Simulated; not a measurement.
# F5Rb2KCr, PBE: a self-consistent calculation at fixed positions

Program: an electronic-structure code (development build), plane waves with its own PAW datasets. The cell is a crystal's, with a point defect. It was generated, and needn't be a real material.

## Input

Lengths are in Å, energies in eV and positions fractional. Keys for the starting density, mixing and convergence are left out.

```yaml
crystal:
  lattice:
    - [0.055069, 4.433373, 4.387529]
    - [4.362043, -0.011618, 4.454216]
    - [4.360514, 4.498531, -0.01009]
  atoms:
    - { symbol: F, position: [0.746216, 0.246577, 0.241316] }
    - { symbol: F, position: [0.215608, 0.784086, 0.213218] }
    - { symbol: F, position: [0.211779, 0.798419, 0.784594] }
    - { symbol: F, position: [0.78827, 0.214973, 0.805239] }
    - { symbol: F, position: [0.225424, 0.230989, 0.759916] }
    - { symbol: Rb, position: [0.255557, 0.274877, 0.24111] }
    - { symbol: Rb, position: [0.750766, 0.744579, 0.782689] }
    - { symbol: K, position: [0.536346, 0.475024, 0.469117] }
    - { symbol: Cr, position: [0.967702, 0.036764, 0.993253] }
kpoints:
  mp_grid: { grid: [4, 4, 4], shift: [0.5, 0.5, 0.0] }
magnetization:
  spin_polarized: false
scf:
  occupations: { method: fermi_dirac }
  lower_state_search: "off"
hamiltonian:
  pseudopotentials: { kind: paw }
  xc: pbe
basis:
  ecutwfc: 420
```

## Result

- Free energy: -15496.9672 eV per cell, -1721.8852 eV per atom (its zero depends on the PAW datasets)
- Energy extrapolated to zero smearing: -15496.7385 eV per cell
- Valence electrons: 76
- k-points at the start of the run: 32
- Spin: not polarised

Electrons near each atom are the smooth valence density's integral over a sphere (radii in Å: F 0.96, Rb 1.40, K 1.40, Cr 1.40). The spheres may overlap, only waves up to 11 Å⁻¹ are summed, and the values aren't ionic charges.

| Atom | Electrons |
|---|---|
| F 1 | 6.76 |
| F 2 | 6.68 |
| F 3 | 6.70 |
| F 4 | 6.83 |
| F 5 | 6.70 |
| Rb 6 | 7.45 |
| Rb 7 | 7.45 |
| K 8 | 8.14 |
| Cr 9 | 14.53 |

Long-wave Fourier components of the smooth valence density, as its integral over the cell times exp(-iG·r), in electrons:

| h k l | d, Å | Re | Im |
|---|---|---|---|
| 0 1 0 | 5.121 | 8.96 | -10.3 |
| 0 0 1 | 5.118 | 12.4 | 5.09 |
| 1 1 1 | 5.105 | 12.2 | -7.61 |
| 1 0 0 | 5.020 | 9.82 | -2.51 |
| 1 0 1 | 4.471 | 13.8 | 5.61 |
| 1 1 0 | 4.425 | 25.2 | -1.69 |
| 0 1 1 | 4.333 | 12.5 | 4.10 |
| 0 1 -1 | 3.173 | 19.1 | -4.90 |
| 1 1 2 | 3.131 | 8.81 | 3.99 |
| 2 1 1 | 3.118 | 19.4 | -0.76 |
| 1 2 1 | 3.116 | 18.4 | -2.54 |
| 1 -1 0 | 3.093 | 7.20 | -0.20 |
| 1 0 -1 | 3.076 | 17.6 | -3.07 |
| 1 0 2 | 2.705 | -3.84 | 8.15 |

This state isn't known to be the ground state.
